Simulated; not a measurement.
# LaRh3B, PBE: a self-consistent calculation at fixed positions

Program: an electronic-structure code (development build), plane waves with its own PAW datasets. The cell is a known structure type with other elements put in, then strained and with its atoms displaced. It was generated, and needn't be a real material.

## Input

Lengths are in Å, energies in eV and positions fractional. Keys for the starting density, mixing and convergence are left out.

```yaml
crystal:
  lattice:
    - [4.2329, -0.007515, -0.025368]
    - [-0.007515, 4.221298, 0.009642]
    - [-0.025368, 0.009642, 4.218546]
  atoms:
    - { symbol: La, position: [0.027642, 0.983628, 0.044756] }
    - { symbol: Rh, position: [0.990828, 0.516005, 0.480411] }
    - { symbol: Rh, position: [0.539797, 0.991928, 0.486583] }
    - { symbol: Rh, position: [0.520971, 0.506713, 0.001586] }
    - { symbol: B, position: [0.485418, 0.519669, 0.530857] }
kpoints:
  mp_grid: { grid: [4, 4, 4], shift: [0.0, 0.5, 0.5] }
magnetization:
  spin_polarized: false
scf:
  occupations: { method: fermi_dirac }
  lower_state_search: "off"
hamiltonian:
  pseudopotentials: { kind: paw }
  xc: pbe
basis:
  ecutwfc: 420
```

## Result

- Free energy: -25617.5511 eV per cell, -5123.5102 eV per atom (its zero depends on the PAW datasets)
- Energy extrapolated to zero smearing: -25617.4929 eV per cell
- Valence electrons: 65
- k-points at the start of the run: 32
- Spin: not polarised

Electrons near each atom are the smooth valence density's integral over a sphere (radii in Å: La 1.40, Rh 1.40, B 1.15). The spheres may overlap, only waves up to 11 Å⁻¹ are summed, and the values aren't ionic charges.

| Atom | Electrons |
|---|---|
| La 1 | 8.50 |
| Rh 2 | 16.53 |
| Rh 3 | 16.53 |
| Rh 4 | 16.51 |
| B 5 | 3.38 |

Long-wave Fourier components of the smooth valence density, as its integral over the cell times exp(-iG·r), in electrons:

| h k l | d, Å | Re | Im |
|---|---|---|---|
| 1 0 0 | 4.233 | -8.49 | 4.53 |
| 0 1 0 | 4.221 | -8.88 | 3.51 |
| 0 0 1 | 4.218 | -8.98 | -4.29 |
| 1 0 -1 | 3.006 | -5.93 | -0.65 |
| 1 -1 0 | 2.994 | -4.98 | -0.25 |
| 0 1 1 | 2.991 | -5.39 | -1.84 |
| 1 1 0 | 2.984 | -5.32 | 0.40 |
| 0 1 -1 | 2.977 | -5.93 | -0.06 |
| 1 0 1 | 2.970 | -5.64 | -4.07 |
| 1 -1 -1 | 2.455 | 27.5 | -4.10 |
| 1 1 -1 | 2.442 | 27.2 | -4.93 |
| 1 1 1 | 2.430 | 27.3 | -2.51 |
| 1 -1 1 | 2.428 | 26.7 | -1.66 |
| 2 0 0 | 2.116 | 22.8 | -4.94 |

This state isn't known to be the ground state.
